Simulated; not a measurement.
# Cr2Ti6, r2SCAN: a self-consistent calculation at fixed positions

Program: an electronic-structure code (development build), plane waves with its own PAW datasets. The cell is a known structure type with other elements put in, at an estimated volume. It was generated, and needn't be a real material.

## Input

Lengths are in Å, energies in eV and positions fractional. Keys for the starting density, mixing and convergence are left out.

```yaml
crystal:
  lattice:
    - [5.561797, 0.0, 0.0]
    - [-2.780898, 4.816659, 0.0]
    - [0.0, 0.0, 4.489538]
  atoms:
    - { symbol: Cr, position: [0.3333, 0.6667, 0.25] }
    - { symbol: Cr, position: [0.6666, 0.3333, 0.75] }
    - { symbol: Ti, position: [0.833, 0.666, 0.25] }
    - { symbol: Ti, position: [0.167, 0.833, 0.75] }
    - { symbol: Ti, position: [0.334, 0.167, 0.25] }
    - { symbol: Ti, position: [0.167, 0.334, 0.75] }
    - { symbol: Ti, position: [0.833, 0.167, 0.25] }
    - { symbol: Ti, position: [0.666, 0.833, 0.75] }
kpoints:
  mp_grid: { grid: [4, 4, 4], shift: [0.0, 0.0, 0.5] }
magnetization:
  spin_polarized: false
scf:
  occupations: { method: fermi_dirac }
  lower_state_search: "off"
hamiltonian:
  pseudopotentials: { kind: paw }
  xc: r2scan
basis:
  ecutwfc: 500
```

## Result

- Free energy: -21789.2581 eV per cell, -2723.6573 eV per atom (its zero depends on the PAW datasets)
- Energy extrapolated to zero smearing: -21789.0361 eV per cell
- Valence electrons: 100
- k-points at the start of the run: 14
- Spin: not polarised

Electrons near each atom are the smooth valence density's integral over a sphere (radii in Å: Cr 1.40, Ti 1.40). The spheres may overlap, only waves up to 11 Å⁻¹ are summed, and the values aren't ionic charges.

| Atom | Electrons |
|---|---|
| Cr 1 | 13.53 |
| Cr 2 | 13.53 |
| Ti 3 | 11.13 |
| Ti 4 | 11.13 |
| Ti 5 | 11.13 |
| Ti 6 | 11.13 |
| Ti 7 | 11.13 |
| Ti 8 | 11.13 |

Long-wave Fourier components of the smooth valence density, as its integral over the cell times exp(-iG·r), in electrons:

| h k l | d, Å | Re | Im |
|---|---|---|---|
| 0 1 0 | 4.817 | -2.31 | 0.00 |
| 1 0 0 | 4.817 | -2.32 | 0.00 |
| 1 -1 0 | 4.817 | -2.32 | 0.00 |
| 0 1 1 | 3.284 | 3.64 | 0.00 |
| 0 1 -1 | 3.284 | -3.64 | 0.00 |
| 1 0 1 | 3.284 | -3.64 | -0.01 |
| 1 0 -1 | 3.284 | 3.64 | 0.01 |
| 1 -1 1 | 3.284 | 3.64 | 0.01 |
| 1 -1 -1 | 3.284 | -3.64 | -0.01 |
| 1 1 0 | 2.781 | 4.17 | 0.01 |
| 1 -2 0 | 2.781 | 4.17 | 0.01 |
| 2 -1 0 | 2.781 | 4.17 | 0.01 |
| 0 2 0 | 2.408 | -25.8 | 0.00 |
| 2 0 0 | 2.408 | -25.8 | -0.01 |

This state isn't known to be the ground state.
